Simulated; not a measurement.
# Be2Se2, r2SCAN with spin-orbit coupling: a self-consistent calculation at fixed positions

Program: an electronic-structure code (development build), plane waves with its own PAW datasets. The cell is strained, with displaced atoms. It was generated, and needn't be a real material.

## Input

Lengths are in Å, energies in eV and positions fractional. Keys for the starting density, mixing and convergence are left out.

```yaml
crystal:
  lattice:
    - [-2.600238, -0.13139, 2.610855]
    - [2.366819, -0.065994, 2.377437]
    - [0.065396, 5.170065, -0.197385]
  atoms:
    - { symbol: Be, position: [0.978192, 0.095054, 0.005445] }
    - { symbol: Be, position: [0.562586, 0.488452, 0.492785] }
    - { symbol: Se, position: [0.99651, 0.489487, 0.267973] }
    - { symbol: Se, position: [0.467939, 0.953135, 0.703496] }
kpoints:
  mp_grid: { grid: [5, 5, 4], shift: [0.0, 0.0, 0.5] }
magnetization:
  noncollinear: true
  spin_orbit: true
scf:
  occupations: { method: fermi_dirac }
hamiltonian:
  pseudopotentials: { kind: paw_fr }
  xc: r2scan
basis:
  ecutwfc: 500
```

## Result

- Free energy: -11138.0247 eV per cell, -2784.5062 eV per atom (its zero depends on the PAW datasets)
- Energy extrapolated to zero smearing: -11138.0247 eV per cell
- Valence electrons: 36
- k-points at the start of the run: 50
- Spin: spinor wavefunctions, with every site's spin moment under 0.01 μB

Electrons near each atom are the smooth valence density's integral over a sphere (radii in Å: Be 1.31, Se 1.40). The spheres may overlap, only waves up to 11 Å⁻¹ are summed, and the values aren't ionic charges.

| Atom | Electrons |
|---|---|
| Be 1 | 2.26 |
| Be 2 | 2.78 |
| Se 3 | 15.53 |
| Se 4 | 15.41 |

Long-wave Fourier components of the smooth valence density, as the integral over the cell of the density times exp(-iG·r), in electrons:

| h k l | d, Å | Re | Im |
|---|---|---|---|
| 0 0 1 | 5.157 | -5.59 | -0.60 |
| 1 0 0 | 3.678 | 0.24 | -1.69 |
| 0 1 0 | 3.353 | -0.64 | 2.18 |
| 1 0 -1 | 3.101 | 0.66 | 22.2 |
| 1 0 1 | 2.898 | 5.07 | -20.3 |
| 0 1 -1 | 2.861 | 2.81 | -21.3 |
| 0 1 1 | 2.764 | -4.56 | 18.8 |
| 0 0 2 | 2.579 | -17.1 | -3.33 |
| 1 1 0 | 2.481 | -17.3 | -5.62 |
| 1 -1 0 | 2.475 | -18.5 | 1.42 |
| 1 1 -1 | 2.305 | 0.01 | -0.02 |
| 1 -1 -1 | 2.249 | 3.74 | -0.46 |
| 1 -1 1 | 2.214 | 2.98 | 0.28 |
| 1 0 -2 | 2.186 | -0.47 | -5.11 |

This state isn't known to be the ground state.
